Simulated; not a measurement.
# Cd2Se2, a composed functional: a self-consistent calculation at fixed positions

Program: an electronic-structure code (development build), plane waves with its own PAW datasets. The cell is strained, with displaced atoms. It was generated, and needn't be a real material.

## Input

Lengths are in Å, energies in eV and positions fractional. Keys for the starting density, mixing and convergence are left out.

```yaml
crystal:
  lattice:
    - [4.017968, 0.077894, 0.018392]
    - [-1.941526, 3.686271, -0.044584]
    - [0.030026, -0.066711, 7.051477]
  atoms:
    - { symbol: Cd, position: [0.296384, 0.703173, 0.001845] }
    - { symbol: Cd, position: [0.684677, 0.364128, 0.516197] }
    - { symbol: Se, position: [0.328131, 0.659639, 0.396832] }
    - { symbol: Se, position: [0.627008, 0.329285, 0.878178] }
kpoints:
  mp_grid: { grid: [3, 3, 2], shift: [0, 0, 0] }
magnetization:
  spin_polarized: false
scf:
  occupations: { method: methfessel_paxton, width: 0.1798 }
hamiltonian:
  pseudopotentials: { kind: paw }
  xc:
    exchange: pbe
    correlation: pbe
    exx: { coeff: 0.381, omega: 0.288 }
basis:
  ecutwfc: 420
```

## Result

The hybrid ran on the mesh above. Its free energy and density were then corrected to a 5×5×3 mesh, by adding the change that a PBE run showed between the two meshes.

- Free energy: -27465.4193 eV per cell, -6866.3548 eV per atom (its zero depends on the PAW datasets)
- Valence electrons: 72
- k-points at the start of the run: 10
- Spin: not polarised

Electrons near each atom are the smooth valence density's integral over a sphere (radii in Å: Cd 1.40, Se 1.40). The spheres may overlap, only waves up to 11 Å⁻¹ are summed, and the values aren't ionic charges.

| Atom | Electrons |
|---|---|
| Cd 1 | 18.78 |
| Cd 2 | 18.91 |
| Se 3 | 15.22 |
| Se 4 | 15.23 |

Long-wave Fourier components of the smooth valence density, as its integral over the cell times exp(-iG·r), in electrons:

| h k l | d, Å | Re | Im |
|---|---|---|---|
| 0 0 1 | 7.050 | -1.06 | 2.95 |
| 0 1 0 | 3.723 | -27.0 | 2.63 |
| 1 0 0 | 3.591 | -24.4 | -2.64 |
| 0 0 2 | 3.525 | 33.0 | 20.3 |
| 1 -1 0 | 3.480 | -27.9 | -6.13 |
| 0 1 -1 | 3.318 | -8.07 | 10.2 |
| 0 1 1 | 3.266 | 20.2 | 8.18 |
| 1 0 -1 | 3.201 | 13.2 | -9.54 |
| 1 0 1 | 3.199 | -13.1 | -15.1 |
| 1 -1 1 | 3.142 | 11.1 | 5.11 |
| 1 -1 -1 | 3.100 | -18.2 | 3.99 |
| 0 1 -2 | 2.585 | -12.0 | 12.6 |
| 0 1 2 | 2.535 | -13.6 | -3.44 |
| 1 0 -2 | 2.517 | -12.7 | 7.26 |

This state isn't known to be the ground state.
